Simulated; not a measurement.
# Te2KPr, PBE with spin-orbit coupling: a self-consistent calculation at fixed positions

Program: an electronic-structure code (development build), plane waves with its own PAW datasets. The cell is a known structure type with other elements put in, at an estimated volume. It was generated, and needn't be a real material.

## Input

Lengths are in Å, energies in eV and positions fractional. Keys for the starting density, mixing and convergence are left out.

```yaml
crystal:
  lattice:
    - [2.291282, 3.968614, 0.0]
    - [-2.291282, 3.968614, 0.0]
    - [0.0, -2.645743, 8.299107]
  atoms:
    - { symbol: Te, position: [0.26259, 0.26259, 0.78777] }
    - { symbol: Te, position: [0.73741, 0.73741, 0.21223] }
    - { symbol: K, position: [0.5, 0.5, 0.5] }
    - { symbol: Pr, position: [0.0, 0.0, 0.0], spin: 2, spin_axis: [0.5, 0.86603, 0.0] }
kpoints:
  mp_grid: { grid: [5, 5, 2], shift: [0.0, 0.0, 0.5] }
magnetization:
  noncollinear: true
  spin_orbit: true
scf:
  occupations: { method: fermi_dirac }
hamiltonian:
  pseudopotentials: { kind: paw_fr }
  xc: pbe
basis:
  ecutwfc: 420
```

## Result

- Free energy: -22449.9527 eV per cell, -5612.4882 eV per atom (its zero depends on the PAW datasets)
- Energy extrapolated to zero smearing: -22449.8749 eV per cell
- Valence electrons: 54
- k-points at the start of the run: 25
- Spin: spinor wavefunctions
- Total spin moment of the cell: about (1.0, 1.6, 0.1) μB

Electrons near each atom are the smooth valence density's integral over a sphere (radii in Å: Te 1.40, K 1.40, Pr 1.40). The spheres may overlap, only waves up to 11 Å⁻¹ are summed, and the values aren't ionic charges. The spin moments are the program's own, under a smooth weight round each atom that overlaps its neighbours', so an atom can show some of a neighbour's spin and they needn't add up to the total.

| Atom | Electrons | Spin moment (x, y, z), μB |
|---|---|---|
| Te 1 | 14.22 | -0.02, -0.03, 0.00 |
| Te 2 | 14.22 | -0.02, -0.03, 0.00 |
| K 3 | 7.83 | 0.00, 0.00, 0.00 |
| Pr 4 | 10.36 | 0.94, 1.54, 0.04 |

Long-wave Fourier components of the smooth valence density, as its integral over the cell times exp(-iG·r), in electrons:

| h k l | d, Å | Re | Im |
|---|---|---|---|
| 0 0 1 | 8.299 | 10.2 | 0.00 |
| 0 0 2 | 4.150 | -6.93 | 0.00 |
| 0 1 0 | 3.919 | -0.42 | 0.00 |
| 1 0 0 | 3.919 | -0.42 | 0.00 |
| 1 1 -1 | 3.919 | -0.42 | 0.00 |
| 0 1 -1 | 3.781 | -8.91 | 0.00 |
| 1 0 -1 | 3.781 | -8.91 | 0.00 |
| 1 1 0 | 3.781 | -8.91 | 0.00 |
| 0 1 1 | 3.346 | 31.6 | 0.00 |
| 1 0 1 | 3.346 | 31.6 | 0.00 |
| 1 1 -2 | 3.346 | 31.6 | 0.00 |
| 0 1 -2 | 3.103 | -6.79 | 0.00 |
| 1 0 -2 | 3.103 | -6.79 | 0.00 |
| 1 1 1 | 3.103 | -6.79 | 0.00 |

This state isn't known to be the ground state. An open f shell has many self-consistent states, and a run often ends in a higher one.
